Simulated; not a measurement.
# Rh8Sn8, a composed functional: a self-consistent calculation at fixed positions

Program: an electronic-structure code (development build), plane waves with its own PAW datasets. The cell is a slab in vacuum. It was generated, and needn't be a real material.

## Input

Lengths are in Å, energies in eV and positions fractional. Keys for the starting density, mixing and convergence are left out.

```yaml
crystal:
  lattice:
    - [5.216942, 0.0, 0.0]
    - [-0.012427, 5.2239, 0.0]
    - [0.0, 0.0, 26.35153047]
  atoms:
    - { symbol: Rh, position: [0.103354, 0.10743, 0.42167995] }
    - { symbol: Rh, position: [0.098729, 0.092095, 0.61503513] }
    - { symbol: Rh, position: [0.405249, 0.907247, 0.32510382] }
    - { symbol: Rh, position: [0.405622, 0.891715, 0.51707289] }
    - { symbol: Rh, position: [0.58237, 0.394212, 0.37906344] }
    - { symbol: Rh, position: [0.607785, 0.400811, 0.57736288] }
    - { symbol: Rh, position: [0.90475, 0.603831, 0.47912068] }
    - { symbol: Rh, position: [0.907985, 0.602382, 0.67447667] }
    - { symbol: Sn, position: [0.383913, 0.393454, 0.478476] }
    - { symbol: Sn, position: [0.39959, 0.394263, 0.67743809] }
    - { symbol: Sn, position: [0.10941, 0.589472, 0.38169952] }
    - { symbol: Sn, position: [0.10296, 0.622196, 0.57779266] }
    - { symbol: Sn, position: [0.907958, 0.098994, 0.32256191] }
    - { symbol: Sn, position: [0.901444, 0.098272, 0.51855574] }
    - { symbol: Sn, position: [0.594269, 0.896437, 0.41947708] }
    - { symbol: Sn, position: [0.59464, 0.891776, 0.61908129] }
kpoints:
  mp_grid: { grid: [4, 4, 1], shift: [0.0, 0.5, 0.0] }
magnetization:
  spin_polarized: false
scf:
  occupations: { method: fermi_dirac, width: 0.077 }
  lower_state_search: "off"
hamiltonian:
  pseudopotentials: { kind: paw }
  xc: { exchange: pbe, correlation: pbe }
efield:
  axis: 3
  dipole_correction: true
basis:
  ecutwfc: 420
```

## Result

- Free energy: -99418.1052 eV per cell, -6213.6316 eV per atom (its zero depends on the PAW datasets)
- Energy extrapolated to zero smearing: -99418.0046 eV per cell
- Valence electrons: 248
- k-points at the start of the run: 8
- Spin: not polarised

Electrons near each atom are the smooth valence density's integral over a sphere (radii in Å: Rh 1.40, Sn 1.40). The spheres may overlap, only waves up to 11 Å⁻¹ are summed, and the values aren't ionic charges.

| Atom | Electrons |
|---|---|
| Rh 1 | 16.32 |
| Rh 2 | 16.20 |
| Rh 3 | 16.07 |
| Rh 4 | 16.29 |
| Rh 5 | 16.18 |
| Rh 6 | 16.21 |
| Rh 7 | 16.27 |
| Rh 8 | 16.04 |
| Sn 9 | 12.41 |
| Sn 10 | 12.18 |
| Sn 11 | 12.35 |
| Sn 12 | 12.41 |
| Sn 13 | 12.21 |
| Sn 14 | 12.39 |
| Sn 15 | 12.39 |
| Sn 16 | 12.32 |

Long-wave Fourier components of the smooth valence density, as the integral over the cell of the density times exp(-iG·r), in electrons:

| h k l | d, Å | Re | Im |
|---|---|---|---|
| 0 0 1 | 26.352 | -188 | -1.39 |
| 0 0 2 | 13.176 | 60.7 | 1.66 |
| 0 0 3 | 8.784 | 33.1 | -0.73 |
| 0 0 4 | 6.588 | -43.0 | -0.44 |
| 0 0 5 | 5.270 | 3.78 | 0.71 |
| 0 1 0 | 5.224 | 1.25 | 0.87 |
| 1 0 0 | 5.217 | -0.33 | -3.89 |
| 0 1 1 | 5.124 | -3.61 | -23.5 |
| 0 1 -1 | 5.124 | 1.69 | 22.2 |
| 1 0 1 | 5.118 | -3.51 | 9.46 |
| 1 0 -1 | 5.118 | 3.15 | -3.19 |
| 0 1 2 | 4.856 | 4.07 | 15.7 |
| 0 1 -2 | 4.856 | -3.23 | -14.3 |
| 1 0 2 | 4.851 | 5.56 | -7.67 |

This state isn't known to be the ground state.
